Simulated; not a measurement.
# RbIO3, HSE06: a self-consistent calculation at fixed positions

Program: an electronic-structure code (development build), plane waves with its own PAW datasets. The cell is strained, with displaced atoms. It was generated, and needn't be a real material.

## Input

Lengths are in Å, energies in eV and positions fractional. Keys for the starting density, mixing and convergence are left out.

```yaml
crystal:
  lattice:
    - [4.350102, 0.007886, 0.265771]
    - [0.007886, 4.573287, -0.039029]
    - [0.265771, -0.039029, 4.470236]
  atoms:
    - { symbol: Rb, position: [0.989897, 0.943527, 0.002296] }
    - { symbol: I, position: [0.46447, 0.522085, 0.569192] }
    - { symbol: O, position: [0.564622, 0.498591, 0.061891] }
    - { symbol: O, position: [0.012185, 0.50265, 0.503502] }
    - { symbol: O, position: [0.530777, 0.991923, 0.562575] }
kpoints:
  mp_grid: { grid: [3, 2, 3], shift: [0, 0, 0] }
magnetization:
  spin_polarized: false
scf:
  occupations: { method: fermi_dirac }
hamiltonian:
  pseudopotentials: { kind: paw }
  xc: hse06
basis:
  ecutwfc: 420
```

## Result

The hybrid ran on the mesh above. Its free energy and density were then corrected to a 4×4×4 mesh, by adding the change that a PBE run showed between the two meshes.

- Free energy: -12482.5401 eV per cell, -2496.5080 eV per atom (its zero depends on the PAW datasets)
- Valence electrons: 44
- k-points at the start of the run: 10
- Spin: not polarised

Electrons near each atom are the smooth valence density's integral over a sphere (radii in Å: Rb 1.40, I 1.40, O 0.95). The spheres may overlap, only waves up to 11 Å⁻¹ are summed, and the values aren't ionic charges.

| Atom | Electrons |
|---|---|
| Rb 1 | 7.50 |
| I 2 | 14.78 |
| O 3 | 5.50 |
| O 4 | 5.58 |
| O 5 | 5.51 |

Long-wave Fourier components of the smooth valence density, as the integral over the cell of the density times exp(-iG·r), in electrons:

| h k l | d, Å | Re | Im |
|---|---|---|---|
| 0 1 0 | 4.573 | -12.2 | 4.23 |
| 0 0 1 | 4.445 | -10.6 | 5.33 |
| 1 0 0 | 4.327 | -11.0 | 0.35 |
| 1 0 1 | 3.305 | 10.8 | -0.71 |
| 0 1 -1 | 3.216 | 10.2 | 0.83 |
| 0 1 1 | 3.160 | 8.69 | -0.95 |
| 1 1 0 | 3.151 | 9.24 | 1.98 |
| 1 -1 0 | 3.135 | 8.83 | 1.87 |
| 1 0 -1 | 2.929 | 7.12 | 7.41 |
| 1 -1 1 | 2.691 | 4.79 | -6.22 |
| 1 1 1 | 2.667 | 5.43 | -1.03 |
| 1 1 -1 | 2.484 | 6.96 | -2.20 |
| 1 -1 -1 | 2.450 | 8.42 | -6.39 |
| 0 2 0 | 2.286 | 19.9 | -0.02 |

This state isn't known to be the ground state.
